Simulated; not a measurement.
# SnTl2As2S6, r2SCAN: a self-consistent calculation at fixed positions

Program: an electronic-structure code (development build), plane waves with its own PAW datasets. The cell is strained, with displaced atoms. It was generated, and needn't be a real material.

## Input

Lengths are in Å, energies in eV and positions fractional. Keys for the starting density, mixing and convergence are left out.

```yaml
crystal:
  lattice:
    - [6.731396, -0.058495, -0.148738]
    - [-3.416356, 6.072774, -0.078988]
    - [-0.159515, -0.189912, 7.024098]
  atoms:
    - { symbol: Sn, position: [0.988134, 0.988418, 0.026538] }
    - { symbol: Tl, position: [0.347631, 0.654946, 0.390599] }
    - { symbol: Tl, position: [0.660312, 0.331093, 0.612064] }
    - { symbol: As, position: [0.33358, 0.653892, 0.915777] }
    - { symbol: As, position: [0.681549, 0.327043, 0.066128] }
    - { symbol: S, position: [0.211694, 0.327409, 0.781382] }
    - { symbol: S, position: [0.665898, 0.883453, 0.784278] }
    - { symbol: S, position: [0.115309, 0.778757, 0.762544] }
    - { symbol: S, position: [0.796719, 0.651505, 0.227024] }
    - { symbol: S, position: [0.328872, 0.118163, 0.233773] }
    - { symbol: S, position: [0.868505, 0.210956, 0.225075] }
kpoints:
  mp_grid: { grid: [3, 3, 3], shift: [0.0, 0.0, 0.0] }
magnetization:
  spin_polarized: false
scf:
  occupations: { method: tetrahedron }
  lower_state_search: "off"
hamiltonian:
  pseudopotentials: { kind: paw }
  xc: r2scan
basis:
  ecutwfc: 500
```

## Result

- Free energy: -44123.3869 eV per cell, -4011.2170 eV per atom (its zero depends on the PAW datasets)
- Valence electrons: 106
- k-points at the start of the run: 14
- Spin: not polarised

Electrons near each atom are the smooth valence density's integral over a sphere (radii in Å: Sn 1.40, Tl 1.40, As 1.40, S 1.32). The spheres may overlap, only waves up to 11 Å⁻¹ are summed, and the values aren't ionic charges.

| Atom | Electrons |
|---|---|
| Sn 1 | 12.23 |
| Tl 2 | 11.13 |
| Tl 3 | 11.14 |
| As 4 | 14.25 |
| As 5 | 14.21 |
| S 6 | 5.36 |
| S 7 | 5.36 |
| S 8 | 5.27 |
| S 9 | 5.36 |
| S 10 | 5.30 |
| S 11 | 5.50 |

Long-wave Fourier components of the smooth valence density, as the integral over the cell of the density times exp(-iG·r), in electrons:

| h k l | d, Å | Re | Im |
|---|---|---|---|
| 0 0 1 | 7.012 | 23.6 | -0.53 |
| 0 1 0 | 6.036 | -9.07 | -0.74 |
| 1 -1 0 | 5.923 | -7.28 | 1.41 |
| 1 0 0 | 5.829 | -7.56 | 1.82 |
| 0 1 -1 | 4.699 | 13.1 | 1.97 |
| 1 0 -1 | 4.633 | 2.67 | 4.66 |
| 1 -1 -1 | 4.556 | 11.2 | 2.77 |
| 1 -1 1 | 4.494 | 0.49 | -0.72 |
| 0 1 1 | 4.459 | 1.77 | -2.72 |
| 1 0 1 | 4.346 | 14.7 | -0.43 |
| 0 0 2 | 3.506 | 5.43 | -1.08 |
| 1 -2 0 | 3.482 | 38.7 | -4.78 |
| 1 1 0 | 3.425 | 38.9 | 2.02 |
| 2 -1 0 | 3.363 | 38.2 | -5.36 |

This state isn't known to be the ground state.
